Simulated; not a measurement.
# C2Rh4B4Ce2, PBE: a self-consistent calculation at fixed positions

Program: an electronic-structure code (development build), plane waves with its own PAW datasets. The cell is strained, with displaced atoms. It was generated, and needn't be a real material.

## Input

Lengths are in Å, energies in eV and positions fractional. Keys for the starting density, mixing and convergence are left out.

```yaml
crystal:
  lattice:
    - [-0.010621, 7.665801, 0.005007]
    - [3.836821, -0.005311, -0.002211]
    - [1.918682, 1.910481, -5.080259]
  atoms:
    - { symbol: C, position: [0.012143, 0.974674, 0.010342] }
    - { symbol: C, position: [0.495726, 0.024513, 0.003686] }
    - { symbol: Rh, position: [0.359219, 0.282495, 0.496982] }
    - { symbol: Rh, position: [0.900132, 0.213316, 0.488899] }
    - { symbol: Rh, position: [0.117614, 0.733368, 0.473539] }
    - { symbol: Rh, position: [0.637642, 0.751242, 0.503147] }
    - { symbol: B, position: [0.080625, 0.142958, 0.716599] }
    - { symbol: B, position: [0.578828, 0.101621, 0.724405] }
    - { symbol: B, position: [0.424425, 0.848538, 0.264581] }
    - { symbol: B, position: [0.937939, 0.880165, 0.297793] }
    - { symbol: Ce, position: [0.26294, 0.490962, 0.98453] }
    - { symbol: Ce, position: [0.741203, 0.459903, 0.036939] }
kpoints:
  mp_grid: { grid: [3, 5, 4], shift: [0.0, 0.5, 0.0] }
magnetization:
  spin_polarized: false
scf:
  occupations: { method: fermi_dirac }
  lower_state_search: "off"
hamiltonian:
  pseudopotentials: { kind: paw }
  xc: pbe
basis:
  ecutwfc: 420
```

## Result

- Free energy: -39893.4470 eV per cell, -3324.4539 eV per atom (its zero depends on the PAW datasets)
- Energy extrapolated to zero smearing: -39893.2793 eV per cell
- Valence electrons: 112
- k-points at the start of the run: 31
- Spin: not polarised

Electrons near each atom are the smooth valence density's integral over a sphere (radii in Å: C 1.06, Rh 1.40, B 1.15, Ce 1.40). The spheres may overlap, only waves up to 11 Å⁻¹ are summed, and the values aren't ionic charges.

| Atom | Electrons |
|---|---|
| C 1 | 4.19 |
| C 2 | 4.49 |
| Rh 3 | 16.65 |
| Rh 4 | 16.83 |
| Rh 5 | 16.86 |
| Rh 6 | 16.56 |
| B 7 | 3.48 |
| B 8 | 3.39 |
| B 9 | 3.71 |
| B 10 | 3.94 |
| Ce 11 | 9.39 |
| Ce 12 | 9.34 |

Long-wave Fourier components of the smooth valence density, as its integral over the cell times exp(-iG·r), in electrons:

| h k l | d, Å | Re | Im |
|---|---|---|---|
| 1 0 0 | 7.176 | 2.86 | -2.15 |
| 0 0 1 | 5.080 | -35.8 | -4.75 |
| 1 0 1 | 5.073 | -4.26 | -2.04 |
| 1 0 -1 | 3.593 | -4.90 | 2.90 |
| 0 1 1 | 3.591 | -0.67 | -1.43 |
| 0 1 0 | 3.588 | -2.15 | -1.06 |
| 2 0 0 | 3.588 | -1.41 | -0.88 |
| 2 0 1 | 3.585 | -2.83 | 0.32 |
| 1 -1 0 | 3.386 | 5.62 | 4.84 |
| 1 1 1 | 3.380 | 1.83 | -5.69 |
| 1 -1 -1 | 3.066 | -3.89 | -7.61 |
| 1 1 0 | 3.058 | 1.05 | 3.70 |
| 2 -1 0 | 2.715 | -20.5 | 0.73 |
| 1 0 2 | 2.714 | 5.87 | 2.66 |

This state isn't known to be the ground state.
